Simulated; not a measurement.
# Y2Se6Ag2Ba2, PBEsol: a self-consistent calculation at fixed positions

Program: an electronic-structure code (development build), plane waves with its own PAW datasets. The cell is strained, with displaced atoms. It was generated, and needn't be a real material.

## Input

Lengths are in Å, energies in eV and positions fractional. Keys for the starting density, mixing and convergence are left out.

```yaml
crystal:
  lattice:
    - [4.162993, -0.145402, -0.051804]
    - [2.322117, -7.059521, -0.034252]
    - [0.129981, -0.012659, -10.466776]
  atoms:
    - { symbol: "Y", position: [0.014943, 0.990021, 0.00952] }
    - { symbol: "Y", position: [0.008092, 0.999411, 0.494174] }
    - { symbol: Se, position: [0.628537, 0.708798, 0.960808] }
    - { symbol: Se, position: [0.350825, 0.273381, 0.452825] }
    - { symbol: Se, position: [0.359289, 0.279103, 0.044067] }
    - { symbol: Se, position: [0.630359, 0.740148, 0.549397] }
    - { symbol: Ag, position: [0.533725, 0.953788, 0.757432] }
    - { symbol: Ag, position: [0.471991, 0.029615, 0.26418] }
    - { symbol: Se, position: [0.061791, 0.859927, 0.253741] }
    - { symbol: Se, position: [0.914321, 0.158421, 0.757008] }
    - { symbol: Ba, position: [0.250438, 0.498124, 0.750132] }
    - { symbol: Ba, position: [0.780668, 0.502981, 0.264819] }
kpoints:
  mp_grid: { grid: [5, 3, 2], shift: [0.0, 0.5, 0.5] }
magnetization:
  spin_polarized: false
scf:
  occupations: { method: fermi_dirac }
  lower_state_search: "off"
hamiltonian:
  pseudopotentials: { kind: paw }
  xc: pbesol
basis:
  ecutwfc: 420
```

## Result

- Free energy: -66923.0947 eV per cell, -5576.9246 eV per atom (its zero depends on the PAW datasets)
- Energy extrapolated to zero smearing: -66923.0943 eV per cell
- Valence electrons: 176
- k-points at the start of the run: 15
- Spin: not polarised

Electrons near each atom are the smooth valence density's integral over a sphere (radii in Å: Y 1.40, Se 1.40, Ag 1.40, Ba 1.40). The spheres may overlap, only waves up to 11 Å⁻¹ are summed, and the values aren't ionic charges.

| Atom | Electrons |
|---|---|
| Y 1 | 8.86 |
| Y 2 | 8.90 |
| Se 3 | 15.07 |
| Se 4 | 15.12 |
| Se 5 | 15.03 |
| Se 6 | 15.12 |
| Ag 7 | 18.20 |
| Ag 8 | 18.33 |
| Se 9 | 15.42 |
| Se 10 | 15.22 |
| Ba 11 | 7.35 |
| Ba 12 | 7.36 |

Long-wave Fourier components of the smooth valence density, as its integral over the cell times exp(-iG·r), in electrons:

| h k l | d, Å | Re | Im |
|---|---|---|---|
| 0 0 1 | 10.464 | -0.90 | -1.11 |
| 0 1 0 | 6.974 | 44.5 | 1.26 |
| 0 1 1 | 5.806 | -3.58 | -2.37 |
| 0 1 -1 | 5.800 | -2.81 | 2.37 |
| 0 0 2 | 5.232 | -9.89 | 6.12 |
| 0 1 2 | 4.188 | -24.1 | 2.57 |
| 0 1 -2 | 4.183 | -29.4 | -2.92 |
| 1 1 0 | 4.059 | -27.4 | -2.53 |
| 1 0 0 | 3.908 | -24.9 | -0.47 |
| 1 1 1 | 3.816 | 17.1 | 0.33 |
| 1 1 -1 | 3.754 | -10.1 | -1.92 |
| 1 0 1 | 3.689 | -17.8 | -2.25 |
| 1 0 -1 | 3.634 | 17.6 | 3.09 |
| 0 0 3 | 3.488 | 4.36 | -2.76 |

This state isn't known to be the ground state.
